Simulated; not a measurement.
# Ir3LaGe2, PBE: a self-consistent calculation at fixed positions

Program: an electronic-structure code (development build), plane waves with its own PAW datasets. The cell is a known structure type with other elements put in, at an estimated volume. It was generated, and needn't be a real material.

## Input

Lengths are in Å, energies in eV and positions fractional. Keys for the starting density, mixing and convergence are left out.

```yaml
crystal:
  lattice:
    - [5.64771, 0.0, 0.0]
    - [-2.823855, 4.891064, 0.0]
    - [0.0, 0.0, 3.947758]
  atoms:
    - { symbol: Ir, position: [0.5, 0.0, 0.5] }
    - { symbol: Ir, position: [0.5, 0.5, 0.5] }
    - { symbol: Ir, position: [0.0, 0.5, 0.5] }
    - { symbol: La, position: [0.0, 0.0, 0.0] }
    - { symbol: Ge, position: [0.3333, 0.6667, 0.0] }
    - { symbol: Ge, position: [0.6666, 0.3333, 0.0] }
kpoints:
  mp_grid: { grid: [4, 4, 5], shift: [0.0, 0.0, 0.0] }
magnetization:
  spin_polarized: false
scf:
  occupations: { method: fermi_dirac, width: 0.0198 }
  lower_state_search: "off"
hamiltonian:
  pseudopotentials: { kind: paw }
  xc: pbe
basis:
  ecutwfc: 420
```

## Result

- Free energy: -50649.8787 eV per cell, -8441.6465 eV per atom (its zero depends on the PAW datasets)
- Energy extrapolated to zero smearing: -50649.8774 eV per cell
- Valence electrons: 90
- k-points at the start of the run: 21
- Spin: not polarised

Electrons near each atom are the smooth valence density's integral over a sphere (radii in Å: Ir 1.40, La 1.40, Ge 1.40). The spheres may overlap, only waves up to 11 Å⁻¹ are summed, and the values aren't ionic charges.

| Atom | Electrons |
|---|---|
| Ir 1 | 16.12 |
| Ir 2 | 16.12 |
| Ir 3 | 16.12 |
| La 4 | 8.18 |
| Ge 5 | 13.33 |
| Ge 6 | 13.33 |

Long-wave Fourier components of the smooth valence density, as its integral over the cell times exp(-iG·r), in electrons:

| h k l | d, Å | Re | Im |
|---|---|---|---|
| 0 1 0 | 4.891 | -18.4 | 0.00 |
| 1 0 0 | 4.891 | -18.4 | 0.00 |
| 1 -1 0 | 4.891 | -18.4 | 0.00 |
| 0 0 1 | 3.948 | -9.18 | 0.00 |
| 0 1 1 | 3.072 | 4.51 | 0.00 |
| 0 1 -1 | 3.072 | 4.51 | 0.00 |
| 1 0 1 | 3.072 | 4.50 | 0.00 |
| 1 0 -1 | 3.072 | 4.50 | 0.00 |
| 1 -1 1 | 3.072 | 4.50 | 0.00 |
| 1 -1 -1 | 3.072 | 4.50 | 0.00 |
| 1 1 0 | 2.824 | 12.6 | 0.01 |
| 1 -2 0 | 2.824 | 12.6 | 0.01 |
| 2 -1 0 | 2.824 | 12.6 | 0.01 |
| 0 2 0 | 2.446 | 17.6 | 0.00 |

This state isn't known to be the ground state.
